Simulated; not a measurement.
# Eu2AlRh6, PBE: a self-consistent calculation at fixed positions

Program: an electronic-structure code (development build), plane waves with its own PAW datasets. The cell is a known structure type with other elements put in, then strained and with its atoms displaced. It was generated, and needn't be a real material.

## Input

Lengths are in Å, energies in eV and positions fractional. Keys for the starting density, mixing and convergence are left out.

```yaml
crystal:
  lattice:
    - [6.197198, -4.7e-05, 6.3e-05]
    - [-3.09864, 5.367045, 6.4e-05]
    - [4.7e-05, 8.2e-05, 4.614994]
  atoms:
    - { symbol: Eu, position: [0.343977, 0.664993, 0.247151] }
    - { symbol: Eu, position: [0.673961, 0.332746, 0.785574] }
    - { symbol: Al, position: [0.997673, 0.003331, 0.007369] }
    - { symbol: Rh, position: [0.811467, 0.169685, 0.25458] }
    - { symbol: Rh, position: [0.821212, 0.627638, 0.223242] }
    - { symbol: Rh, position: [0.324371, 0.170465, 0.238492] }
    - { symbol: Rh, position: [0.180808, 0.826162, 0.764809] }
    - { symbol: Rh, position: [0.638817, 0.800228, 0.76462] }
    - { symbol: Rh, position: [0.187326, 0.35544, 0.765703] }
kpoints:
  mp_grid: { grid: [4, 4, 4], shift: [0.0, 0.0, 0.0] }
magnetization:
  spin_polarized: false
scf:
  occupations: { method: fermi_dirac }
  lower_state_search: "off"
hamiltonian:
  pseudopotentials: { kind: paw }
  xc: pbe
basis:
  ecutwfc: 420
```

## Result

- Free energy: -56475.8827 eV per cell, -6275.0981 eV per atom (its zero depends on the PAW datasets)
- Energy extrapolated to zero smearing: -56475.0463 eV per cell
- Valence electrons: 139
- k-points at the start of the run: 36
- Spin: not polarised

Electrons near each atom are the smooth valence density's integral over a sphere (radii in Å: Eu 1.40, Al 1.40, Rh 1.40). The spheres may overlap, only waves up to 11 Å⁻¹ are summed, and the values aren't ionic charges.

| Atom | Electrons |
|---|---|
| Eu 1 | 14.95 |
| Eu 2 | 15.00 |
| Al 3 | 4.34 |
| Rh 4 | 16.31 |
| Rh 5 | 16.35 |
| Rh 6 | 16.38 |
| Rh 7 | 16.27 |
| Rh 8 | 16.32 |
| Rh 9 | 16.33 |

Long-wave Fourier components of the smooth valence density, as its integral over the cell times exp(-iG·r), in electrons:

| h k l | d, Å | Re | Im |
|---|---|---|---|
| 0 1 0 | 5.367 | -5.80 | 0.08 |
| 1 -1 0 | 5.367 | -1.38 | 0.11 |
| 1 0 0 | 5.367 | -4.52 | -1.08 |
| 0 0 1 | 4.615 | 11.7 | -0.35 |
| 0 1 1 | 3.499 | -7.90 | -1.11 |
| 1 0 1 | 3.499 | 5.59 | 0.26 |
| 1 -1 -1 | 3.499 | 5.38 | -4.05 |
| 1 -1 1 | 3.499 | -2.53 | -3.21 |
| 0 1 -1 | 3.499 | 5.10 | 1.36 |
| 1 0 -1 | 3.499 | -5.08 | 2.64 |
| 1 -2 0 | 3.099 | -0.63 | 0.02 |
| 1 1 0 | 3.099 | 0.05 | -5.23 |
| 2 -1 0 | 3.099 | -0.92 | -8.53 |
| 0 2 0 | 2.683 | -34.5 | -3.14 |

This state isn't known to be the ground state.
